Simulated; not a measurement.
# Li4O4, BLYP: a self-consistent calculation at fixed positions

Program: an electronic-structure code (development build), plane waves with its own PAW datasets. The cell is strained, with displaced atoms. It was generated, and needn't be a real material.

## Input

Lengths are in Å, energies in eV and positions fractional. Keys for the starting density, mixing and convergence are left out.

```yaml
crystal:
  lattice:
    - [1.548533, 2.643447, 0.050735]
    - [-1.574003, 2.658152, -0.020108]
    - [0.172486, 0.043052, 7.66681]
  atoms:
    - { symbol: Li, position: [0.325304, 0.381477, 0.263077] }
    - { symbol: Li, position: [0.616078, 0.678302, 0.743511] }
    - { symbol: Li, position: [0.949861, 0.988817, 0.014028] }
    - { symbol: Li, position: [0.022355, 0.998828, 0.508647] }
    - { symbol: O, position: [0.388895, 0.298235, 0.66455] }
    - { symbol: O, position: [0.648559, 0.721887, 0.157961] }
    - { symbol: O, position: [0.329392, 0.320182, 0.843338] }
    - { symbol: O, position: [0.666075, 0.700723, 0.337158] }
kpoints:
  mp_grid: { grid: [7, 7, 3], shift: [0.5, 0.5, 0.0] }
magnetization:
  spin_polarized: false
scf:
  occupations: { method: gaussian, width: 0.0575 }
  lower_state_search: "off"
hamiltonian:
  pseudopotentials: { kind: paw }
  xc: blyp
total_charge: -2
basis:
  ecutwfc: 420
```

## Result

- Free energy: -3077.7267 eV per cell, -384.7158 eV per atom (its zero depends on the PAW datasets)
- Energy extrapolated to zero smearing: -3077.7259 eV per cell
- Valence electrons: 38
- k-points at the start of the run: 74
- Spin: not polarised

Electrons near each atom are the smooth valence density's integral over a sphere (radii in Å: Li 1.40, O 0.95). The spheres may overlap, only waves up to 11 Å⁻¹ are summed, and the values aren't ionic charges.

| Atom | Electrons |
|---|---|
| Li 1 | 4.97 |
| Li 2 | 5.24 |
| Li 3 | 3.74 |
| Li 4 | 3.58 |
| O 5 | 6.07 |
| O 6 | 6.06 |
| O 7 | 6.05 |
| O 8 | 6.05 |

Long-wave Fourier components of the smooth valence density, as its integral over the cell times exp(-iG·r), in electrons:

| h k l | d, Å | Re | Im |
|---|---|---|---|
| 0 0 1 | 7.660 | 0.03 | -0.08 |
| 0 0 2 | 3.830 | -8.22 | -0.34 |
| 0 1 0 | 2.701 | -3.67 | 0.89 |
| 1 0 0 | 2.677 | -8.51 | 0.54 |
| 1 1 0 | 2.651 | -7.23 | 1.49 |
| 0 1 -1 | 2.574 | -9.96 | 0.62 |
| 1 0 1 | 2.563 | 8.33 | -0.92 |
| 0 0 3 | 2.554 | 0.70 | -0.24 |
| 0 1 1 | 2.521 | 9.94 | -0.06 |
| 1 1 1 | 2.514 | -7.85 | 1.86 |
| 1 1 -1 | 2.496 | 6.42 | -0.57 |
| 1 0 -1 | 2.493 | -7.50 | 1.23 |
| 0 1 -2 | 2.243 | 6.28 | 1.13 |
| 1 0 2 | 2.242 | 9.63 | 1.10 |

This state isn't known to be the ground state.
